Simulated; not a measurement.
# Lu2Cr2O8, a composed functional: a self-consistent calculation at fixed positions

Program: an electronic-structure code (development build), plane waves with its own PAW datasets. The cell is a known structure type with other elements put in, then strained and with its atoms displaced. It was generated, and needn't be a real material.

## Input

Lengths are in Å, energies in eV and positions fractional. Keys for the starting density, mixing and convergence are left out.

```yaml
crystal:
  lattice:
    - [-3.38138, 3.472999, 3.022246]
    - [3.376287, -3.531612, 3.082098]
    - [3.417073, 3.567305, -3.087793]
  atoms:
    - { symbol: Lu, position: [0.894489, 0.133839, 0.74992] }
    - { symbol: Lu, position: [0.126122, 0.88046, 0.254084] }
    - { symbol: Cr, position: [0.617863, 0.380367, 0.25832] }
    - { symbol: Cr, position: [0.373638, 0.622306, 0.744436] }
    - { symbol: O, position: [0.652452, 0.20939, 0.4287] }
    - { symbol: O, position: [0.210172, 0.260547, 0.559911] }
    - { symbol: O, position: [0.258367, 0.194922, 0.066789] }
    - { symbol: O, position: [0.215772, 0.646355, 0.937546] }
    - { symbol: O, position: [0.346087, 0.793098, 0.562807] }
    - { symbol: O, position: [0.776777, 0.34011, 0.047368] }
    - { symbol: O, position: [0.730743, 0.789641, 0.937136] }
    - { symbol: O, position: [0.792698, 0.730731, 0.428691] }
kpoints:
  mp_grid: { grid: [4, 4, 4], shift: [0.0, 0.0, 0.0] }
magnetization:
  spin_polarized: false
scf:
  occupations: { method: fermi_dirac, width: 0.0192 }
  lower_state_search: "off"
hamiltonian:
  pseudopotentials: { kind: paw }
  xc: { exchange: rpbe, correlation: pbe }
basis:
  ecutwfc: 420
```

## Result

- Free energy: -40817.2012 eV per cell, -3401.4334 eV per atom (its zero depends on the PAW datasets)
- Energy extrapolated to zero smearing: -40817.1918 eV per cell
- Valence electrons: 126
- k-points at the start of the run: 36
- Spin: not polarised

Electrons near each atom are the smooth valence density's integral over a sphere (radii in Å: Lu 1.40, Cr 1.40, O 0.95). The spheres may overlap, only waves up to 11 Å⁻¹ are summed, and the values aren't ionic charges.

| Atom | Electrons |
|---|---|
| Lu 1 | 23.01 |
| Lu 2 | 23.07 |
| Cr 3 | 16.85 |
| Cr 4 | 16.77 |
| O 5 | 5.79 |
| O 6 | 5.84 |
| O 7 | 5.81 |
| O 8 | 5.84 |
| O 9 | 5.76 |
| O 10 | 5.74 |
| O 11 | 5.77 |
| O 12 | 5.89 |

Long-wave Fourier components of the smooth valence density, as its integral over the cell times exp(-iG·r), in electrons:

| h k l | d, Å | Re | Im |
|---|---|---|---|
| 0 0 1 | 4.913 | -1.18 | -0.25 |
| 1 -1 0 | 4.863 | 3.05 | -0.47 |
| 0 1 -1 | 4.655 | -11.1 | 1.37 |
| 1 0 0 | 4.569 | 12.2 | -2.46 |
| 1 0 -1 | 4.544 | 9.07 | -1.40 |
| 0 1 0 | 4.537 | 11.2 | -1.35 |
| 1 -1 1 | 3.519 | -62.9 | 0.49 |
| 1 -1 -1 | 3.397 | 61.6 | 1.38 |
| 1 1 -1 | 3.052 | -3.26 | -0.18 |
| 0 1 -2 | 2.811 | -1.38 | 1.13 |
| 1 -2 1 | 2.791 | -2.03 | -0.72 |
| 1 0 1 | 2.771 | -0.54 | 2.43 |
| 2 -1 0 | 2.755 | 0.85 | 2.28 |
| 1 0 -2 | 2.754 | -0.39 | 1.52 |

This state isn't known to be the ground state.
